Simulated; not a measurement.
# YbH2K, PBEsol: a self-consistent calculation at fixed positions

Program: an electronic-structure code (development build), plane waves with its own PAW datasets. The cell is a known structure type with other elements put in, then strained and with its atoms displaced. It was generated, and needn't be a real material.

## Input

Lengths are in Å, energies in eV and positions fractional. Keys for the starting density, mixing and convergence are left out.

```yaml
crystal:
  lattice:
    - [3.782142, 0.001573, -0.003021]
    - [-1.889709, 3.27688, 0.00137]
    - [-1.895711, 1.091496, 6.378851]
  atoms:
    - { symbol: Yb, position: [0.013378, 0.039757, 0.994344] }
    - { symbol: H, position: [0.272643, 0.759023, 0.76468] }
    - { symbol: H, position: [0.750798, 0.241773, 0.215073] }
    - { symbol: K, position: [0.498176, 0.481874, 0.498959] }
kpoints:
  mp_grid: { grid: [6, 6, 3], shift: [0.5, 0.5, 0.0] }
magnetization:
  spin_polarized: false
scf:
  occupations: { method: fermi_dirac }
  lower_state_search: "off"
hamiltonian:
  pseudopotentials: { kind: paw }
  xc: pbesol
basis:
  ecutwfc: 420
```

## Result

- Free energy: -15224.3123 eV per cell, -3806.0781 eV per atom (its zero depends on the PAW datasets)
- Energy extrapolated to zero smearing: -15224.2725 eV per cell
- Valence electrons: 35
- k-points at the start of the run: 54
- Spin: not polarised

Electrons near each atom are the smooth valence density's integral over a sphere (radii in Å: Yb 1.40, H 0.66, K 1.40). The spheres may overlap, only waves up to 11 Å⁻¹ are summed, and the values aren't ionic charges.

| Atom | Electrons |
|---|---|
| Yb 1 | 22.00 |
| H 2 | 0.58 |
| H 3 | 0.58 |
| K 4 | 7.88 |

Long-wave Fourier components of the smooth valence density, as its integral over the cell times exp(-iG·r), in electrons:

| h k l | d, Å | Re | Im |
|---|---|---|---|
| 0 0 1 | 6.377 | 14.3 | 0.74 |
| 0 1 0 | 3.231 | 11.3 | -4.83 |
| 1 0 0 | 3.229 | 11.6 | -1.49 |
| 1 -1 -1 | 3.229 | 11.4 | 2.83 |
| 0 0 2 | 3.189 | 20.8 | 1.09 |
| 1 0 -1 | 3.102 | 20.3 | -1.77 |
| 0 1 1 | 3.101 | 20.0 | -3.04 |
| 1 -1 0 | 3.097 | 20.2 | 2.35 |
| 0 1 -1 | 2.704 | 20.7 | -3.95 |
| 1 -1 -2 | 2.704 | 21.2 | 0.67 |
| 1 0 1 | 2.702 | 21.3 | -0.68 |
| 1 0 -2 | 2.491 | 10.0 | -2.20 |
| 0 1 2 | 2.489 | 9.86 | -3.19 |
| 1 -1 1 | 2.486 | 10.0 | 3.33 |

This state isn't known to be the ground state.
